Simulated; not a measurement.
# Ge6Lu6Ir4, r2SCAN: a self-consistent calculation at fixed positions

Program: an electronic-structure code (development build), plane waves with its own PAW datasets. The cell is strained, with displaced atoms. It was generated, and needn't be a real material.

## Input

Lengths are in Å, energies in eV and positions fractional. Keys for the starting density, mixing and convergence are left out.

```yaml
crystal:
  lattice:
    - [4.223167, 0.021399, -0.04538]
    - [2.086017, -5.068999, -0.051488]
    - [0.148845, -0.079061, -13.859645]
  atoms:
    - { symbol: Ge, position: [0.901554, 0.296833, 0.754545] }
    - { symbol: Ge, position: [0.17377, 0.689543, 0.263538] }
    - { symbol: Lu, position: [0.402908, 0.159978, 0.885995] }
    - { symbol: Lu, position: [0.62265, 0.837274, 0.383377] }
    - { symbol: Lu, position: [0.638105, 0.813307, 0.10995] }
    - { symbol: Lu, position: [0.392795, 0.169546, 0.619549] }
    - { symbol: Ir, position: [0.669162, 0.63513, 0.898214] }
    - { symbol: Ir, position: [0.317101, 0.375487, 0.407421] }
    - { symbol: Ir, position: [0.267949, 0.414042, 0.109055] }
    - { symbol: Ir, position: [0.720761, 0.638695, 0.60822] }
    - { symbol: Ge, position: [0.154494, 0.71877, 0.970154] }
    - { symbol: Ge, position: [0.889818, 0.22716, 0.475045] }
    - { symbol: Ge, position: [0.884209, 0.258123, 0.030532] }
    - { symbol: Ge, position: [0.097185, 0.784321, 0.540927] }
    - { symbol: Lu, position: [0.158204, 0.676745, 0.760422] }
    - { symbol: Lu, position: [0.855028, 0.271256, 0.254414] }
kpoints:
  mp_grid: { grid: [5, 4, 2], shift: [0.5, 0.0, 0.0] }
magnetization:
  spin_polarized: false
scf:
  occupations: { method: fermi_dirac }
  lower_state_search: "off"
hamiltonian:
  pseudopotentials: { kind: paw }
  xc: r2scan
basis:
  ecutwfc: 500
```

## Result

- Free energy: -162087.9498 eV per cell, -10130.4969 eV per atom (its zero depends on the PAW datasets)
- Energy extrapolated to zero smearing: -162087.8530 eV per cell
- Valence electrons: 302
- k-points at the start of the run: 22
- Spin: not polarised

Electrons near each atom are the smooth valence density's integral over a sphere (radii in Å: Ge 1.40, Lu 1.40, Ir 1.40). The spheres may overlap, only waves up to 11 Å⁻¹ are summed, and the values aren't ionic charges.

| Atom | Electrons |
|---|---|
| Ge 1 | 13.36 |
| Ge 2 | 13.33 |
| Lu 3 | 23.04 |
| Lu 4 | 22.97 |
| Lu 5 | 22.96 |
| Lu 6 | 23.03 |
| Ir 7 | 16.40 |
| Ir 8 | 16.23 |
| Ir 9 | 16.29 |
| Ir 10 | 16.27 |
| Ge 11 | 13.60 |
| Ge 12 | 13.44 |
| Ge 13 | 13.27 |
| Ge 14 | 13.54 |
| Lu 15 | 23.05 |
| Lu 16 | 22.88 |

Long-wave Fourier components of the smooth valence density, as its integral over the cell times exp(-iG·r), in electrons:

| h k l | d, Å | Re | Im |
|---|---|---|---|
| 0 0 1 | 13.857 | 0.90 | 2.82 |
| 0 0 2 | 6.928 | 4.31 | 3.60 |
| 0 1 0 | 5.079 | -18.0 | 2.65 |
| 0 1 1 | 4.787 | -9.94 | 3.32 |
| 0 1 -1 | 4.751 | -9.03 | 6.97 |
| 0 0 3 | 4.619 | 2.05 | 0.69 |
| 0 1 2 | 4.119 | 15.7 | 5.58 |
| 0 1 -2 | 4.074 | 14.0 | 0.30 |
| 1 0 0 | 3.913 | -4.03 | -0.89 |
| 1 1 0 | 3.885 | -30.1 | 6.02 |
| 1 0 1 | 3.781 | 24.8 | -3.75 |
| 1 1 1 | 3.764 | -8.82 | -11.5 |
| 1 0 -1 | 3.751 | -30.3 | -0.39 |
| 1 1 -1 | 3.717 | 8.76 | 4.19 |

This state isn't known to be the ground state.
